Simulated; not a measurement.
# Y4Zn4As6, r2SCAN: a self-consistent calculation at fixed positions

Program: an electronic-structure code (development build), plane waves with its own PAW datasets. The cell is a known structure type with other elements put in, at an estimated volume. It was generated, and needn't be a real material.

## Input

Lengths are in Å, energies in eV and positions fractional. Keys for the starting density, mixing and convergence are left out.

```yaml
crystal:
  lattice:
    - [0.0, 4.167312, 0.0]
    - [7.850805, -2.083656, 0.0]
    - [-0.931108, 2.083656, -9.342909]
  atoms:
    - { symbol: "Y", position: [0.26674, 0.86919, 0.33571] }
    - { symbol: "Y", position: [0.73326, 0.13081, 0.66429] }
    - { symbol: "Y", position: [0.39395, 0.73768, 0.94978] }
    - { symbol: "Y", position: [0.60605, 0.26232, 0.05022] }
    - { symbol: Zn, position: [0.04012, 0.76594, 0.6857] }
    - { symbol: Zn, position: [0.95988, 0.23406, 0.3143] }
    - { symbol: Zn, position: [0.41019, 0.47324, 0.65286] }
    - { symbol: Zn, position: [0.58981, 0.52676, 0.34714] }
    - { symbol: As, position: [0.07743, 0.02999, 0.87513] }
    - { symbol: As, position: [0.92257, 0.97001, 0.12487] }
    - { symbol: As, position: [0.15341, 0.50649, 0.19967] }
    - { symbol: As, position: [0.84659, 0.49351, 0.80033] }
    - { symbol: As, position: [0.38709, 0.2341, 0.45992] }
    - { symbol: As, position: [0.61291, 0.7659, 0.54008] }
kpoints:
  mp_grid: { grid: [5, 3, 2], shift: [0.5, 0.5, 0.5] }
magnetization:
  spin_polarized: false
scf:
  occupations: { method: fermi_dirac }
  lower_state_search: "off"
hamiltonian:
  pseudopotentials: { kind: paw }
  xc: r2scan
basis:
  ecutwfc: 500
```

## Result

- Free energy: -57940.8011 eV per cell, -4138.6286 eV per atom (its zero depends on the PAW datasets)
- Energy extrapolated to zero smearing: -57940.6971 eV per cell
- Valence electrons: 182
- k-points at the start of the run: 15
- Spin: not polarised

Electrons near each atom are the smooth valence density's integral over a sphere (radii in Å: Y 1.40, Zn 1.40, As 1.40). The spheres may overlap, only waves up to 11 Å⁻¹ are summed, and the values aren't ionic charges.

| Atom | Electrons |
|---|---|
| Y 1 | 8.80 |
| Y 2 | 8.80 |
| Y 3 | 8.76 |
| Y 4 | 8.76 |
| Zn 5 | 11.41 |
| Zn 6 | 11.41 |
| Zn 7 | 11.37 |
| Zn 8 | 11.37 |
| As 9 | 14.26 |
| As 10 | 14.26 |
| As 11 | 14.30 |
| As 12 | 14.30 |
| As 13 | 14.35 |
| As 14 | 14.35 |

Long-wave Fourier components of the smooth valence density, as its integral over the cell times exp(-iG·r), in electrons:

| h k l | d, Å | Re | Im |
|---|---|---|---|
| 0 0 1 | 9.343 | -12.0 | 0.00 |
| 0 1 0 | 7.812 | -6.02 | 0.00 |
| 0 1 -1 | 6.309 | 24.9 | 0.00 |
| 0 1 1 | 5.720 | -1.47 | 0.00 |
| 0 0 2 | 4.671 | -14.2 | 0.00 |
| 0 1 -2 | 4.197 | 11.1 | 0.00 |
| 1 0 0 | 3.957 | 6.68 | 0.00 |
| 1 -1 1 | 3.957 | 6.68 | 0.00 |
| 1 0 1 | 3.916 | 18.1 | 0.00 |
| 1 -1 0 | 3.916 | 18.1 | 0.00 |
| 0 2 0 | 3.906 | 7.27 | 0.00 |
| 0 1 2 | 3.845 | 31.1 | 0.00 |
| 0 2 -1 | 3.738 | 23.1 | 0.00 |
| 0 2 1 | 3.483 | 34.3 | 0.00 |

This state isn't known to be the ground state.
